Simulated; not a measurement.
# O4H7B, a composed functional: a self-consistent calculation at fixed positions

Program: an electronic-structure code (development build), plane waves with its own PAW datasets. The cell is a crystal's, with a point defect. It was generated, and needn't be a real material.

## Input

Lengths are in Å, energies in eV and positions fractional. Keys for the starting density, mixing and convergence are left out.

```yaml
crystal:
  lattice:
    - [4.45064, 0.002409, 0.055496]
    - [2.223233, -3.90112, 0.004792]
    - [-0.090334, -0.043146, -7.429797]
  atoms:
    - { symbol: O, position: [0.68253, 0.675021, 0.937774] }
    - { symbol: O, position: [0.32886, 0.323647, 0.434023] }
    - { symbol: O, position: [0.339036, 0.336355, 0.069191] }
    - { symbol: O, position: [0.686953, 0.637144, 0.557584] }
    - { symbol: H, position: [0.664229, 0.669223, 0.81879] }
    - { symbol: H, position: [0.334617, 0.33037, 0.304873] }
    - { symbol: H, position: [0.53578, 0.888032, 0.984684] }
    - { symbol: H, position: [0.456527, 0.101894, 0.495786] }
    - { symbol: B, position: [0.471751, 0.43594, 0.024786] }
    - { symbol: H, position: [0.518632, 0.56011, 0.522464] }
    - { symbol: H, position: [0.116997, 0.455466, 0.007093] }
    - { symbol: H, position: [0.879865, 0.526458, 0.529525] }
kpoints:
  mp_grid: { grid: [5, 5, 3], shift: [0.5, 0.5, 0.0] }
magnetization:
  spin_polarized: false
scf:
  occupations: { method: fermi_dirac }
  lower_state_search: "off"
hamiltonian:
  pseudopotentials: { kind: paw }
  xc: { exchange: b88, correlation: pbe }
basis:
  ecutwfc: 420
```

## Result

- Free energy: -2530.5864 eV per cell, -210.8822 eV per atom (its zero depends on the PAW datasets)
- Energy extrapolated to zero smearing: -2530.5862 eV per cell
- Valence electrons: 34
- k-points at the start of the run: 38
- Spin: not polarised

Electrons near each atom are the smooth valence density's integral over a sphere (radii in Å: O 0.95, H 0.66, B 1.15). The spheres may overlap, only waves up to 11 Å⁻¹ are summed, and the values aren't ionic charges.

| Atom | Electrons |
|---|---|
| O 1 | 6.17 |
| O 2 | 6.02 |
| O 3 | 6.44 |
| O 4 | 6.18 |
| H 5 | 1.28 |
| H 6 | 1.07 |
| H 7 | 1.17 |
| H 8 | 1.02 |
| B 9 | 5.76 |
| H 10 | 0.97 |
| H 11 | 1.02 |
| H 12 | 1.68 |

Long-wave Fourier components of the smooth valence density, as its integral over the cell times exp(-iG·r), in electrons:

| h k l | d, Å | Re | Im |
|---|---|---|---|
| 0 0 1 | 7.428 | 1.55 | -0.61 |
| 0 1 0 | 3.902 | -13.7 | -0.92 |
| 1 0 0 | 3.867 | -12.5 | 0.59 |
| 1 1 0 | 3.864 | -11.3 | 0.62 |
| 0 0 2 | 3.714 | 17.7 | 0.27 |
| 0 1 1 | 3.471 | -7.87 | 0.90 |
| 1 0 -1 | 3.469 | 6.59 | -1.05 |
| 1 1 -1 | 3.450 | -6.67 | 1.88 |
| 0 1 -1 | 3.438 | 7.42 | 0.78 |
| 1 1 1 | 3.406 | 8.28 | 1.54 |
| 1 0 1 | 3.392 | -8.99 | 0.44 |
| 1 0 -2 | 2.716 | -6.58 | 0.91 |
| 0 1 2 | 2.706 | -8.01 | 1.17 |
| 1 1 -2 | 2.699 | -6.26 | 1.50 |

This state isn't known to be the ground state.
